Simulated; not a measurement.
# K2La2Ti2O8, LDA: a self-consistent calculation at fixed positions

Program: an electronic-structure code (development build), plane waves with its own PAW datasets. The cell is a slab in vacuum. It was generated, and needn't be a real material.

## Input

Lengths are in Å, energies in eV and positions fractional. Keys for the starting density, mixing and convergence are left out.

```yaml
crystal:
  lattice:
    - [14.001244, 0.0, 0.0]
    - [0.029772, -3.7483, 0.0]
    - [0.0, 0.0, 12.042028]
  atoms:
    - { symbol: K, position: [0.601357, 0.216142, 0.080457] }
    - { symbol: K, position: [0.40607, 0.718572, 0.243131] }
    - { symbol: La, position: [0.891132, 0.271732, 0.078948] }
    - { symbol: La, position: [0.106951, 0.7196, 0.246719] }
    - { symbol: Ti, position: [0.741272, 0.717418, 0.242356] }
    - { symbol: Ti, position: [0.258862, 0.232061, 0.080072] }
    - { symbol: O, position: [0.776206, 0.231245, 0.246045] }
    - { symbol: O, position: [0.774682, 0.735052, 0.084015] }
    - { symbol: O, position: [0.225103, 0.754903, 0.08602] }
    - { symbol: O, position: [0.235405, 0.195315, 0.248541] }
    - { symbol: O, position: [0.395611, 0.248591, 0.084208] }
    - { symbol: O, position: [0.611133, 0.727252, 0.247408] }
    - { symbol: O, position: [0.066605, 0.254542, 0.075102] }
    - { symbol: O, position: [0.929908, 0.745843, 0.239346] }
kpoints:
  mp_grid: { grid: [2, 5, 1], shift: [0.0, 0.0, 0.0] }
magnetization:
  spin_polarized: false
scf:
  occupations: { method: gaussian, width: 0.1211 }
  lower_state_search: "off"
hamiltonian:
  pseudopotentials: { kind: paw }
  xc: lda
basis:
  ecutwfc: 420
```

## Result

- Free energy: -24499.5730 eV per cell, -1749.9695 eV per atom (its zero depends on the PAW datasets)
- Energy extrapolated to zero smearing: -24499.5730 eV per cell
- Valence electrons: 112
- k-points at the start of the run: 6
- Spin: not polarised

Electrons near each atom are the smooth valence density's integral over a sphere (radii in Å: K 1.40, La 1.40, Ti 1.40, O 0.95). The spheres may overlap, only waves up to 11 Å⁻¹ are summed, and the values aren't ionic charges.

| Atom | Electrons |
|---|---|
| K 1 | 7.83 |
| K 2 | 7.84 |
| La 3 | 8.18 |
| La 4 | 8.13 |
| Ti 5 | 11.76 |
| Ti 6 | 11.46 |
| O 7 | 5.67 |
| O 8 | 5.62 |
| O 9 | 5.67 |
| O 10 | 5.54 |
| O 11 | 5.52 |
| O 12 | 5.57 |
| O 13 | 5.45 |
| O 14 | 5.47 |

Long-wave Fourier components of the smooth valence density, as its integral over the cell times exp(-iG·r), in electrons:

| h k l | d, Å | Re | Im |
|---|---|---|---|
| 1 0 0 | 14.001 | 5.61 | 0.68 |
| 0 0 1 | 12.042 | 49.1 | -80.5 |
| 1 0 1 | 9.130 | 6.62 | -8.47 |
| 1 0 -1 | 9.130 | -1.14 | -1.61 |
| 2 0 0 | 7.000 | -24.0 | 0.74 |
| 2 0 1 | 6.052 | -11.0 | 20.8 |
| 2 0 -1 | 6.052 | -9.61 | -15.0 |
| 0 0 2 | 6.021 | -23.3 | -45.2 |
| 1 0 2 | 5.531 | -4.65 | -12.0 |
| 1 0 -2 | 5.531 | 4.36 | -8.40 |
| 3 0 0 | 4.667 | -0.30 | -0.17 |
| 2 0 2 | 4.565 | 8.79 | 13.0 |
| 2 0 -2 | 4.565 | 3.07 | -7.49 |
| 3 0 1 | 4.352 | -5.13 | 8.05 |

This state isn't known to be the ground state.
